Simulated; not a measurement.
# Cu2O8Gd4, a composed functional: a self-consistent calculation at fixed positions

Program: an electronic-structure code (development build), plane waves with its own PAW datasets. The cell is a slab in vacuum. It was generated, and needn't be a real material.

## Input

Lengths are in Å, energies in eV and positions fractional. Keys for the starting density, mixing and convergence are left out.

```yaml
crystal:
  lattice:
    - [3.907001, 0.0, 0.0]
    - [0.098974, 3.918918, 0.0]
    - [0.0, 0.0, 27.51922508]
  atoms:
    - { symbol: Cu, position: [0.290305, 0.26938, 0.41069673] }
    - { symbol: Cu, position: [0.826312, 0.80255, 0.62819702] }
    - { symbol: O, position: [0.797298, 0.28012, 0.41068298] }
    - { symbol: O, position: [0.276382, 0.758408, 0.62932911] }
    - { symbol: O, position: [0.309885, 0.774841, 0.41225821] }
    - { symbol: O, position: [0.849863, 0.333084, 0.62789378] }
    - { symbol: O, position: [0.825546, 0.25534, 0.30887498] }
    - { symbol: O, position: [0.299429, 0.775906, 0.5154037] }
    - { symbol: O, position: [0.297517, 0.82728, 0.31055613] }
    - { symbol: O, position: [0.792592, 0.268821, 0.52476123] }
    - { symbol: Gd, position: [0.787519, 0.790604, 0.474773] }
    - { symbol: Gd, position: [0.290955, 0.26204, 0.69112502] }
    - { symbol: Gd, position: [0.811868, 0.790184, 0.34701265] }
    - { symbol: Gd, position: [0.310139, 0.27427, 0.5640132] }
kpoints:
  mp_grid: { grid: [5, 5, 1], shift: [0.5, 0.5, 0.0] }
magnetization:
  spin_polarized: false
scf:
  occupations: { method: fermi_dirac }
  lower_state_search: "off"
hamiltonian:
  pseudopotentials: { kind: paw }
  xc:
    exchange: { pbe: { weight: 1.0, kappa: 1.221, mu: 0.2512 } }
    correlation: lyp
efield:
  axis: 3
  dipole_correction: true
basis:
  ecutwfc: 420
```

## Result

- Free energy: -55325.8266 eV per cell, -3951.8448 eV per atom (its zero depends on the PAW datasets)
- Energy extrapolated to zero smearing: -55325.2161 eV per cell
- Valence electrons: 158
- k-points at the start of the run: 13
- Spin: not polarised

Electrons near each atom are the smooth valence density's integral over a sphere (radii in Å: Cu 1.40, O 0.95, Gd 1.40). The spheres may overlap, only waves up to 11 Å⁻¹ are summed, and the values aren't ionic charges.

| Atom | Electrons |
|---|---|
| Cu 1 | 19.06 |
| Cu 2 | 19.41 |
| O 3 | 5.67 |
| O 4 | 5.72 |
| O 5 | 5.67 |
| O 6 | 5.70 |
| O 7 | 5.44 |
| O 8 | 5.72 |
| O 9 | 5.45 |
| O 10 | 5.73 |
| Gd 11 | 15.86 |
| Gd 12 | 15.80 |
| Gd 13 | 15.99 |
| Gd 14 | 15.91 |

Long-wave Fourier components of the smooth valence density, as its integral over the cell times exp(-iG·r), in electrons:

| h k l | d, Å | Re | Im |
|---|---|---|---|
| 0 0 1 | 27.519 | -114 | 2.41 |
| 0 0 2 | 13.760 | 24.6 | -0.51 |
| 0 0 3 | 9.173 | 35.6 | -4.18 |
| 0 0 4 | 6.880 | -34.9 | 7.67 |
| 0 0 5 | 5.504 | 5.39 | -8.54 |
| 0 0 6 | 4.587 | 9.19 | 6.62 |
| 0 0 7 | 3.931 | -2.26 | 0.01 |
| 0 1 0 | 3.919 | 6.72 | -1.32 |
| 1 0 0 | 3.906 | 5.60 | -2.35 |
| 0 1 1 | 3.880 | 4.26 | -3.91 |
| 0 1 -1 | 3.880 | -12.5 | 3.17 |
| 1 0 1 | 3.867 | 5.97 | -0.33 |
| 1 0 -1 | 3.867 | -12.2 | 1.06 |
| 0 1 2 | 3.769 | -3.81 | 3.75 |

This state isn't known to be the ground state.
